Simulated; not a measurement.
# PbOSr3Cu2FeSnS4, a composed functional: a self-consistent calculation at fixed positions

Program: an electronic-structure code (development build), plane waves with its own PAW datasets. The cell is a stack of two films. It was generated, and needn't be a real material.

## Input

Lengths are in Å, energies in eV and positions fractional. Keys for the starting density, mixing and convergence are left out.

```yaml
crystal:
  lattice:
    - [5.294437, 0.005348, 0.014968]
    - [-0.005348, -5.305689, -0.001813]
    - [0.031474, 0.003813, 11.115097]
  atoms:
    - { symbol: Pb, position: [0.568676, 0.538852, 0.33951] }
    - { symbol: O, position: [0.021869, 0.059026, 0.091859] }
    - { symbol: Sr, position: [0.557054, 0.08337, 0.103977] }
    - { symbol: Sr, position: [0.998166, 0.089468, 0.324302] }
    - { symbol: Sr, position: [0.074102, 0.573251, 0.108217] }
    - { symbol: Cu, position: [0.613329, 0.447232, 0.776039] }
    - { symbol: Cu, position: [0.122985, 0.918374, 0.787263] }
    - { symbol: Fe, position: [0.10474, 0.436922, 0.515891] }
    - { symbol: Sn, position: [0.563868, 0.972865, 0.539624] }
    - { symbol: S, position: [0.86449, 0.209655, 0.630629] }
    - { symbol: S, position: [0.333452, 0.059518, 0.930214] }
    - { symbol: S, position: [0.333379, 0.683746, 0.666415] }
    - { symbol: S, position: [0.77265, 0.651856, 0.917833] }
kpoints:
  mp_grid: { grid: [4, 4, 2], shift: [0.5, 0.5, 0.5] }
magnetization:
  spin_polarized: false
scf:
  occupations: { method: fermi_dirac, width: 0.0128 }
  lower_state_search: "off"
hamiltonian:
  pseudopotentials: { kind: paw }
  xc: { exchange: r2scan, correlation: pbe }
basis:
  ecutwfc: 500
```

## Result

- Free energy: -50560.6475 eV per cell, -3889.2806 eV per atom (its zero depends on the PAW datasets)
- Energy extrapolated to zero smearing: -50560.6455 eV per cell
- Valence electrons: 142
- k-points at the start of the run: 16
- Spin: not polarised

Electrons near each atom are the smooth valence density's integral over a sphere (radii in Å: Pb 1.40, O 0.95, Sr 1.40, Cu 1.40, Fe 1.40, Sn 1.40, S 1.32). The spheres may overlap, only waves up to 11 Å⁻¹ are summed, and the values aren't ionic charges.

| Atom | Electrons |
|---|---|
| Pb 1 | 12.05 |
| O 2 | 5.58 |
| Sr 3 | 8.33 |
| Sr 4 | 8.07 |
| Sr 5 | 8.05 |
| Cu 6 | 18.63 |
| Cu 7 | 18.74 |
| Fe 8 | 15.40 |
| Sn 9 | 12.32 |
| S 10 | 5.58 |
| S 11 | 5.54 |
| S 12 | 5.54 |
| S 13 | 5.42 |

Long-wave Fourier components of the smooth valence density, as its integral over the cell times exp(-iG·r), in electrons:

| h k l | d, Å | Re | Im |
|---|---|---|---|
| 0 0 1 | 11.115 | -9.29 | 21.4 |
| 0 0 2 | 5.558 | -8.32 | 0.80 |
| 0 1 0 | 5.306 | -1.90 | -2.50 |
| 1 0 0 | 5.294 | 1.46 | -1.56 |
| 1 0 1 | 4.790 | 7.41 | -3.51 |
| 0 1 -1 | 4.789 | 18.4 | 4.79 |
| 0 1 1 | 4.787 | 5.64 | 6.10 |
| 1 0 -1 | 4.769 | -0.16 | 3.45 |
| 1 0 2 | 3.844 | 1.42 | -11.0 |
| 0 1 -2 | 3.839 | 9.51 | 1.74 |
| 0 1 2 | 3.836 | -2.09 | -14.6 |
| 1 0 -2 | 3.822 | 8.54 | 0.65 |
| 1 -1 0 | 3.752 | 3.40 | -11.2 |
| 1 1 0 | 3.744 | 18.3 | -12.7 |

This state isn't known to be the ground state.
